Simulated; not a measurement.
# Hg2W2O8, a composed functional: a self-consistent calculation at fixed positions

Program: an electronic-structure code (development build), plane waves with its own PAW datasets. The cell matches entry 2010794 of the Crystallography Open Database, at 0.979 times its volume per atom.

## Input

Lengths are in Å, energies in eV and positions fractional. Keys for the starting density, mixing and convergence are left out.

```yaml
crystal:
  lattice:
    - [0.0, 5.969865, 0.0]
    - [5.64002, -2.984932, 0.0]
    - [2.010353, 0.0, -4.699775]
  atoms:
    - { symbol: Hg, position: [0.5, 0.5, 0.0] }
    - { symbol: Hg, position: [0.0, 0.5, 0.5] }
    - { symbol: W, position: [0.1879, 0.0, 0.75] }
    - { symbol: W, position: [0.8121, 0.0, 0.25] }
    - { symbol: O, position: [0.1884, 0.1932, 0.9721] }
    - { symbol: O, position: [0.9952, 0.8068, 0.5279] }
    - { symbol: O, position: [0.8116, 0.8068, 0.0279] }
    - { symbol: O, position: [0.0048, 0.1932, 0.4721] }
    - { symbol: O, position: [0.4838, 0.232, 0.5255] }
    - { symbol: O, position: [0.2518, 0.768, 0.9745] }
    - { symbol: O, position: [0.5162, 0.768, 0.4745] }
    - { symbol: O, position: [0.7482, 0.232, 0.0255] }
kpoints:
  mp_grid: { grid: [4, 4, 4], shift: [0.0, 0.5, 0.0] }
magnetization:
  spin_polarized: false
scf:
  occupations: { method: cold, width: 0.2745 }
  lower_state_search: "off"
hamiltonian:
  pseudopotentials: { kind: paw }
  xc: { exchange: r2scan, correlation: pbesol }
basis:
  ecutwfc: 500
```

## Result

- Free energy: -53063.1384 eV per cell, -4421.9282 eV per atom (its zero depends on the PAW datasets)
- Energy extrapolated to zero smearing: -53063.1384 eV per cell
- Valence electrons: 116
- k-points at the start of the run: 22
- Spin: not polarised

Electrons near each atom are the smooth valence density's integral over a sphere (radii in Å: Hg 1.40, W 1.40, O 0.95). The spheres may overlap, only waves up to 11 Å⁻¹ are summed, and the values aren't ionic charges.

| Atom | Electrons |
|---|---|
| Hg 1 | 18.61 |
| Hg 2 | 18.61 |
| W 3 | 13.78 |
| W 4 | 13.78 |
| O 5 | 5.85 |
| O 6 | 5.85 |
| O 7 | 5.85 |
| O 8 | 5.85 |
| O 9 | 5.81 |
| O 10 | 5.81 |
| O 11 | 5.81 |
| O 12 | 5.81 |

Long-wave Fourier components of the smooth valence density, as its integral over the cell times exp(-iG·r), in electrons:

| h k l | d, Å | Re | Im |
|---|---|---|---|
| 0 1 0 | 5.186 | -1.86 | 0.00 |
| 1 0 0 | 5.174 | 12.1 | 0.00 |
| 1 -1 0 | 5.174 | 12.1 | 0.00 |
| 1 0 1 | 3.878 | -5.91 | 0.00 |
| 1 -1 -1 | 3.878 | 5.91 | 0.00 |
| 1 0 -1 | 3.182 | -39.7 | 0.00 |
| 1 -1 1 | 3.182 | 39.7 | 0.00 |
| 1 1 1 | 3.035 | 38.3 | 0.00 |
| 1 -2 -1 | 3.035 | -38.3 | 0.00 |
| 1 1 0 | 2.992 | 8.60 | 0.00 |
| 1 -2 0 | 2.992 | 8.60 | 0.00 |
| 2 -1 0 | 2.985 | -29.3 | 0.00 |
| 0 2 0 | 2.593 | 6.00 | 0.00 |
| 2 0 0 | 2.587 | 15.5 | 0.00 |

This state isn't known to be the ground state.
